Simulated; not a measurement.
# O2EuRb, HSE06: a self-consistent calculation at fixed positions

Program: an electronic-structure code (development build), plane waves with its own PAW datasets. The cell is a known structure type with other elements put in, at an estimated volume. It was generated, and needn't be a real material.

## Input

Lengths are in Å, energies in eV and positions fractional. Keys for the starting density, mixing and convergence are left out.

```yaml
crystal:
  lattice:
    - [1.769726, 3.065247, 0.0]
    - [-1.769726, 3.065247, 0.0]
    - [0.0, -2.043498, 6.653623]
  atoms:
    - { symbol: O, position: [0.223, 0.223, 0.669] }
    - { symbol: O, position: [0.777, 0.777, 0.331] }
    - { symbol: Eu, position: [0.5, 0.5, 0.5], spin: 7.0 }
    - { symbol: Rb, position: [0.0, 0.0, 0.0] }
kpoints:
  mp_grid: { grid: [6, 6, 3], shift: [0, 0, 0] }
magnetization:
  spin_polarized: true
scf:
  occupations: { method: cold, width: 0.0451 }
hamiltonian:
  pseudopotentials: { kind: paw }
  xc: hse06
basis:
  ecutwfc: 420
```

## Result

- Free energy: -13177.2018 eV per cell, -3294.3005 eV per atom (its zero depends on the PAW datasets)
- Energy extrapolated to zero smearing: -13177.2018 eV per cell
- Valence electrons: 38
- k-points at the start of the run: 34
- Spin: collinear
- Total spin moment of the cell: about 6.0 μB

Electrons near each atom are the smooth valence density's integral over a sphere (radii in Å: O 0.95, Eu 1.40, Rb 1.40). The spheres may overlap, only waves up to 11 Å⁻¹ are summed, and the values aren't ionic charges. The spin moments are the program's own, from other spheres that don't overlap.

| Atom | Electrons | Spin moment, μB |
|---|---|---|
| O 1 | 5.70 | -0.04 |
| O 2 | 5.70 | -0.04 |
| Eu 3 | 14.78 | 5.91 |
| Rb 4 | 7.50 | 0.00 |

Long-wave Fourier components of the smooth valence density, as its integral over the cell times exp(-iG·r), in electrons:

| h k l | d, Å | Re | Im |
|---|---|---|---|
| 0 0 1 | 6.654 | -13.0 | 0.00 |
| 0 0 2 | 3.327 | 9.87 | 0.00 |
| 0 1 0 | 3.030 | -3.80 | 0.00 |
| 1 0 0 | 3.030 | -3.80 | 0.00 |
| 1 1 -1 | 3.030 | -3.80 | 0.00 |
| 1 0 -1 | 2.930 | 4.82 | 0.00 |
| 0 1 -1 | 2.930 | 4.82 | 0.00 |
| 1 1 0 | 2.930 | 4.82 | 0.00 |
| 0 1 1 | 2.612 | 18.3 | 0.00 |
| 1 0 1 | 2.612 | 18.3 | 0.00 |
| 1 1 -2 | 2.612 | 18.3 | 0.00 |
| 0 1 -2 | 2.431 | 1.02 | 0.00 |
| 1 0 -2 | 2.431 | 1.02 | 0.00 |
| 1 1 1 | 2.431 | 1.02 | 0.00 |

This state isn't known to be the ground state.
